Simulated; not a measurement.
# Ho2S2, r2SCAN: a self-consistent calculation at fixed positions

Program: an electronic-structure code (development build), plane waves with its own PAW datasets. The cell is strained, with displaced atoms. It was generated, and needn't be a real material.

## Input

Lengths are in Å, energies in eV and positions fractional. Keys for the starting density, mixing and convergence are left out.

```yaml
crystal:
  lattice:
    - [-2.619334, 5.390489, 2.717431]
    - [2.664028, 0.049321, 2.663484]
    - [2.771046, 2.799949, -0.057696]
  atoms:
    - { symbol: Ho, position: [0.02052, 0.079556, 0.969667] }
    - { symbol: Ho, position: [0.470556, 0.629013, 0.9379] }
    - { symbol: S, position: [0.288884, 0.772809, 0.475385] }
    - { symbol: S, position: [0.732079, 0.212481, 0.517519] }
kpoints:
  mp_grid: { grid: [3, 6, 6], shift: [0.5, 0.0, 0.5] }
magnetization:
  spin_polarized: false
scf:
  occupations: { method: fermi_dirac, width: 0.0326 }
  lower_state_search: standard
hamiltonian:
  pseudopotentials: { kind: paw }
  xc: r2scan
basis:
  ecutwfc: 500
```

## Result

- Free energy: -24474.6413 eV per cell, -6118.6603 eV per atom (its zero depends on the PAW datasets)
- Energy extrapolated to zero smearing: -24474.5757 eV per cell
- Valence electrons: 54
- k-points at the start of the run: 54
- Spin: not polarised

Electrons near each atom are the smooth valence density's integral over a sphere (radii in Å: Ho 1.40, S 1.32). The spheres may overlap, only waves up to 11 Å⁻¹ are summed, and the values aren't ionic charges.

| Atom | Electrons |
|---|---|
| Ho 1 | 19.01 |
| Ho 2 | 19.45 |
| S 3 | 5.80 |
| S 4 | 5.59 |

Long-wave Fourier components of the smooth valence density, as the integral over the cell of the density times exp(-iG·r), in electrons:

| h k l | d, Å | Re | Im |
|---|---|---|---|
| 1 0 0 | 6.213 | -1.66 | -5.68 |
| 1 0 1 | 3.353 | 2.61 | -7.13 |
| 0 1 1 | 3.275 | 0.18 | 1.50 |
| 0 1 0 | 3.233 | 3.84 | 3.60 |
| 0 0 1 | 3.230 | 21.2 | 8.02 |
| 1 1 1 | 3.139 | 20.7 | -9.26 |
| 2 0 0 | 3.106 | 21.1 | 2.20 |
| 1 -1 0 | 3.064 | 14.8 | 17.3 |
| 2 0 1 | 2.733 | 26.3 | 7.42 |
| 1 1 0 | 2.705 | 24.5 | -14.8 |
| 1 -1 -1 | 2.703 | 27.1 | 8.84 |
| 1 0 -1 | 2.543 | 0.83 | -1.40 |
| 2 1 1 | 2.488 | -0.32 | -5.83 |
| 2 -1 0 | 2.432 | 7.43 | -8.04 |

This state isn't known to be the ground state. Spin polarisation was switched off, and a magnetic state may lie much lower.
